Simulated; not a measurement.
# Sb4Cu2Nd2, r2SCAN: a self-consistent calculation at fixed positions

Program: an electronic-structure code (development build), plane waves with its own PAW datasets. The cell is a known structure type with other elements put in, then strained and with its atoms displaced. It was generated, and needn't be a real material.

## Input

Lengths are in Å, energies in eV and positions fractional. Keys for the starting density, mixing and convergence are left out.

```yaml
crystal:
  lattice:
    - [4.166189, -0.006889, -0.002965]
    - [-0.006957, 4.200905, -0.005942]
    - [-0.007759, -0.0154, 10.867677]
  atoms:
    - { symbol: Sb, position: [0.210986, 0.206621, 0.171621] }
    - { symbol: Sb, position: [0.724477, 0.802195, 0.836307] }
    - { symbol: Cu, position: [0.274655, 0.795752, 0.993472] }
    - { symbol: Cu, position: [0.710459, 0.267654, 0.011016] }
    - { symbol: Nd, position: [0.252199, 0.279107, 0.725188] }
    - { symbol: Nd, position: [0.805772, 0.737113, 0.276546] }
    - { symbol: Sb, position: [0.297703, 0.774484, 0.497603] }
    - { symbol: Sb, position: [0.810739, 0.249405, 0.526385] }
kpoints:
  mp_grid: { grid: [4, 4, 2], shift: [0.0, 0.0, 0.0] }
magnetization:
  spin_polarized: false
scf:
  occupations: { method: fermi_dirac }
  lower_state_search: standard
hamiltonian:
  pseudopotentials: { kind: paw }
  xc: r2scan
basis:
  ecutwfc: 500
```

## Result

- Free energy: -53948.3739 eV per cell, -6743.5467 eV per atom (its zero depends on the PAW datasets)
- Energy extrapolated to zero smearing: -53948.0159 eV per cell
- Valence electrons: 126
- k-points at the start of the run: 20
- Spin: not polarised

Electrons near each atom are the smooth valence density's integral over a sphere (radii in Å: Sb 1.40, Cu 1.40, Nd 1.40). The spheres may overlap, only waves up to 11 Å⁻¹ are summed, and the values aren't ionic charges.

| Atom | Electrons |
|---|---|
| Sb 1 | 13.33 |
| Sb 2 | 13.27 |
| Cu 3 | 18.45 |
| Cu 4 | 18.38 |
| Nd 5 | 11.61 |
| Nd 6 | 11.58 |
| Sb 7 | 13.23 |
| Sb 8 | 13.30 |

Long-wave Fourier components of the smooth valence density, as the integral over the cell of the density times exp(-iG·r), in electrons:

| h k l | d, Å | Re | Im |
|---|---|---|---|
| 0 0 1 | 10.868 | 18.6 | 1.30 |
| 0 0 2 | 5.434 | 25.6 | -3.82 |
| 0 1 0 | 4.201 | 8.84 | -0.81 |
| 1 0 0 | 4.166 | -1.77 | -1.01 |
| 0 1 -1 | 3.922 | 5.52 | -0.13 |
| 0 1 1 | 3.915 | 3.78 | -0.45 |
| 1 0 -1 | 3.892 | -5.36 | 6.62 |
| 1 0 1 | 3.888 | -9.33 | -5.29 |
| 0 0 3 | 3.623 | -1.06 | 4.50 |
| 0 1 -2 | 3.328 | 30.3 | -0.64 |
| 0 1 2 | 3.319 | -24.1 | 2.23 |
| 1 0 -2 | 3.308 | 5.87 | 3.50 |
| 1 0 2 | 3.304 | -22.6 | -3.33 |
| 1 -1 0 | 2.963 | -16.2 | -0.11 |

This state isn't known to be the ground state. Spin polarisation was switched off, and a magnetic state may lie much lower.
